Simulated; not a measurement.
# Cu2CaS2, a composed functional: a self-consistent calculation at fixed positions

Program: an electronic-structure code (development build), plane waves with its own PAW datasets. The cell matches entry 4001658 of the Crystallography Open Database, at 0.973 times its volume per atom.

## Input

Lengths are in Å, energies in eV and positions fractional. Keys for the starting density, mixing and convergence are left out.

```yaml
crystal:
  lattice:
    - [1.952076, 3.381095, 0.0]
    - [-1.952076, 3.381095, 0.0]
    - [0.0, 0.0, 6.463651]
  atoms:
    - { symbol: Cu, position: [0.3333, 0.3334, 0.37649], spin: 1.0 }
    - { symbol: Cu, position: [0.6667, 0.6666, 0.62351], spin: 1.0 }
    - { symbol: Ca, position: [0.0, 0.0, 0.0] }
    - { symbol: S, position: [0.3333, 0.3334, 0.7463] }
    - { symbol: S, position: [0.6667, 0.6666, 0.2537] }
kpoints:
  mp_grid: { grid: [3, 3, 2], shift: [0, 0, 0] }
magnetization:
  spin_polarized: true
scf:
  occupations: { method: fermi_dirac }
hamiltonian:
  pseudopotentials: { kind: paw }
  xc:
    exchange: pbe
    correlation: pbe
    exx: { coeff: 0.489, omega: 0.16 }
basis:
  ecutwfc: 420
```

## Result

The hybrid ran on the mesh above. Its free energy and density were then corrected to a 5×5×3 mesh, by adding the change that a PBE run showed between the two meshes.

- Free energy: -16877.8385 eV per cell, -3375.5677 eV per atom (its zero depends on the PAW datasets)
- Valence electrons: 60
- k-points at the start of the run: 8
- Spin: collinear, with every site's spin moment under 0.01 μB

Electrons near each atom are the smooth valence density's integral over a sphere (radii in Å: Cu 1.40, Ca 1.40, S 1.32). The spheres may overlap, only waves up to 11 Å⁻¹ are summed, and the values aren't ionic charges.

| Atom | Electrons |
|---|---|
| Cu 1 | 18.70 |
| Cu 2 | 18.70 |
| Ca 3 | 8.42 |
| S 4 | 5.56 |
| S 5 | 5.56 |

Long-wave Fourier components of the smooth valence density, as its integral over the cell times exp(-iG·r), in electrons:

| h k l | d, Å | Re | Im |
|---|---|---|---|
| 0 0 1 | 6.464 | -17.2 | 0.00 |
| 1 0 0 | 3.381 | -12.5 | 0.00 |
| 1 1 0 | 3.381 | -12.5 | 0.00 |
| 0 1 0 | 3.381 | -12.5 | 0.00 |
| 0 0 2 | 3.232 | 0.46 | 0.00 |
| 1 0 1 | 2.996 | 2.87 | 0.00 |
| 1 0 -1 | 2.996 | 29.2 | 0.00 |
| 1 1 1 | 2.996 | 29.2 | 0.00 |
| 1 1 -1 | 2.996 | 2.87 | 0.00 |
| 0 1 1 | 2.996 | 2.89 | 0.00 |
| 0 1 -1 | 2.996 | 29.3 | 0.00 |
| 1 0 2 | 2.336 | 27.9 | 0.00 |
| 1 0 -2 | 2.336 | -16.6 | 0.00 |
| 1 1 2 | 2.336 | -16.6 | 0.00 |

This state isn't known to be the ground state.
